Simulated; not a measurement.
# Ti2Sb4, a composed functional: a self-consistent calculation at fixed positions

Program: an electronic-structure code (development build), plane waves with its own PAW datasets. The cell is a known structure type with other elements put in, then strained and with its atoms displaced. It was generated, and needn't be a real material.

## Input

Lengths are in Å, energies in eV and positions fractional. Keys for the starting density, mixing and convergence are left out.

```yaml
crystal:
  lattice:
    - [3.904722, 0.001187, 0.116673]
    - [0.001187, 4.035208, 0.033602]
    - [0.25885, 0.074549, 8.776541]
  atoms:
    - { symbol: Ti, position: [0.198889, 0.255153, 0.24753] }
    - { symbol: Ti, position: [0.737614, 0.759585, 0.765385] }
    - { symbol: Sb, position: [0.807483, 0.251675, 0.016307] }
    - { symbol: Sb, position: [0.25143, 0.71651, 0.017996] }
    - { symbol: Sb, position: [0.230586, 0.209691, 0.60442] }
    - { symbol: Sb, position: [0.717696, 0.770373, 0.369581] }
kpoints:
  mp_grid: { grid: [5, 5, 2], shift: [0.0, 0.5, 0.5] }
magnetization:
  spin_polarized: false
scf:
  occupations: { method: methfessel_paxton, width: 0.1582 }
  lower_state_search: "off"
hamiltonian:
  pseudopotentials: { kind: paw }
  xc: { exchange: rpbe, correlation: lda }
basis:
  ecutwfc: 420
```

## Result

- Free energy: -31257.7616 eV per cell, -5209.6269 eV per atom (its zero depends on the PAW datasets)
- Energy extrapolated to zero smearing: -31257.7631 eV per cell
- Valence electrons: 84
- k-points at the start of the run: 25
- Spin: not polarised

Electrons near each atom are the smooth valence density's integral over a sphere (radii in Å: Ti 1.40, Sb 1.40). The spheres may overlap, only waves up to 11 Å⁻¹ are summed, and the values aren't ionic charges.

| Atom | Electrons |
|---|---|
| Ti 1 | 10.92 |
| Ti 2 | 10.66 |
| Sb 3 | 13.50 |
| Sb 4 | 13.49 |
| Sb 5 | 13.09 |
| Sb 6 | 13.14 |

Long-wave Fourier components of the smooth valence density, as its integral over the cell times exp(-iG·r), in electrons:

| h k l | d, Å | Re | Im |
|---|---|---|---|
| 0 0 1 | 8.764 | 8.31 | -4.72 |
| 0 0 2 | 4.382 | 6.03 | -3.03 |
| 0 1 0 | 4.035 | 2.01 | -0.04 |
| 1 0 0 | 3.900 | 4.92 | -0.45 |
| 0 1 1 | 3.689 | -8.29 | 3.05 |
| 1 0 1 | 3.644 | 1.06 | -0.16 |
| 0 1 -1 | 3.642 | -2.04 | -0.30 |
| 1 0 -1 | 3.487 | 6.55 | 2.58 |
| 1 0 2 | 3.003 | -17.7 | -7.24 |
| 0 1 2 | 2.993 | -20.4 | -3.33 |
| 0 1 -2 | 2.944 | 16.8 | -2.32 |
| 0 0 3 | 2.921 | 24.2 | -2.65 |
| 1 0 -2 | 2.831 | 19.9 | 0.15 |
| 1 -1 0 | 2.804 | 13.4 | 9.78 |

This state isn't known to be the ground state.
